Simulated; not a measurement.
# Ga2CdS4, PBE: a self-consistent calculation at fixed positions

Program: an electronic-structure code (development build), plane waves with its own PAW datasets. The cell is disordered. It was generated, and needn't be a real material.

## Input

Lengths are in Å, energies in eV and positions fractional. Keys for the starting density, mixing and convergence are left out.

```yaml
crystal:
  lattice:
    - [5.676785, 1.275953, -0.571968]
    - [-0.135648, 5.698098, -0.380909]
    - [0.307586, -0.553969, 4.885786]
  atoms:
    - { symbol: Ga, position: [0.13077, 0.591805, 0.559043] }
    - { symbol: Ga, position: [0.086107, 0.146586, 0.944359] }
    - { symbol: Cd, position: [0.57243, 0.93316, 0.729322] }
    - { symbol: S, position: [0.902224, 0.63761, 0.055883] }
    - { symbol: S, position: [0.927303, 0.045611, 0.409462] }
    - { symbol: S, position: [0.465338, 0.547272, 0.984849] }
    - { symbol: S, position: [0.474348, 0.216667, 0.29203] }
kpoints:
  mp_grid: { grid: [3, 3, 4], shift: [0.0, 0.5, 0.0] }
magnetization:
  spin_polarized: false
scf:
  occupations: { method: fermi_dirac }
  lower_state_search: "off"
hamiltonian:
  pseudopotentials: { kind: paw }
  xc: pbe
basis:
  ecutwfc: 420
```

## Result

- Free energy: -19426.9595 eV per cell, -2775.2799 eV per atom (its zero depends on the PAW datasets)
- Energy extrapolated to zero smearing: -19426.8922 eV per cell
- Valence electrons: 70
- k-points at the start of the run: 19
- Spin: not polarised

Electrons near each atom are the smooth valence density's integral over a sphere (radii in Å: Ga 1.40, Cd 1.40, S 1.32). The spheres may overlap, only waves up to 11 Å⁻¹ are summed, and the values aren't ionic charges.

| Atom | Electrons |
|---|---|
| Ga 1 | 11.59 |
| Ga 2 | 11.62 |
| Cd 3 | 18.52 |
| S 4 | 5.05 |
| S 5 | 5.07 |
| S 6 | 4.99 |
| S 7 | 5.05 |

Long-wave Fourier components of the smooth valence density, as the integral over the cell of the density times exp(-iG·r), in electrons:

| h k l | d, Å | Re | Im |
|---|---|---|---|
| 1 0 0 | 5.725 | 0.54 | -3.53 |
| 0 1 0 | 5.513 | 11.2 | 3.27 |
| 0 0 1 | 4.845 | 1.49 | 16.7 |
| 1 1 0 | 4.422 | -14.3 | 5.60 |
| 0 1 -1 | 3.994 | 11.7 | -19.0 |
| 1 0 -1 | 3.746 | 2.18 | 8.87 |
| 1 0 1 | 3.652 | -0.17 | -6.61 |
| 1 -1 0 | 3.635 | -5.10 | 14.7 |
| 1 1 -1 | 3.557 | -0.57 | -4.93 |
| 0 1 1 | 3.365 | -3.94 | 2.18 |
| 1 -1 1 | 3.053 | 2.77 | -11.7 |
| 1 1 1 | 3.037 | 4.47 | -30.4 |
| 2 0 0 | 2.862 | 18.1 | -20.9 |
| 1 -1 -1 | 2.781 | 30.4 | 7.00 |

This state isn't known to be the ground state.
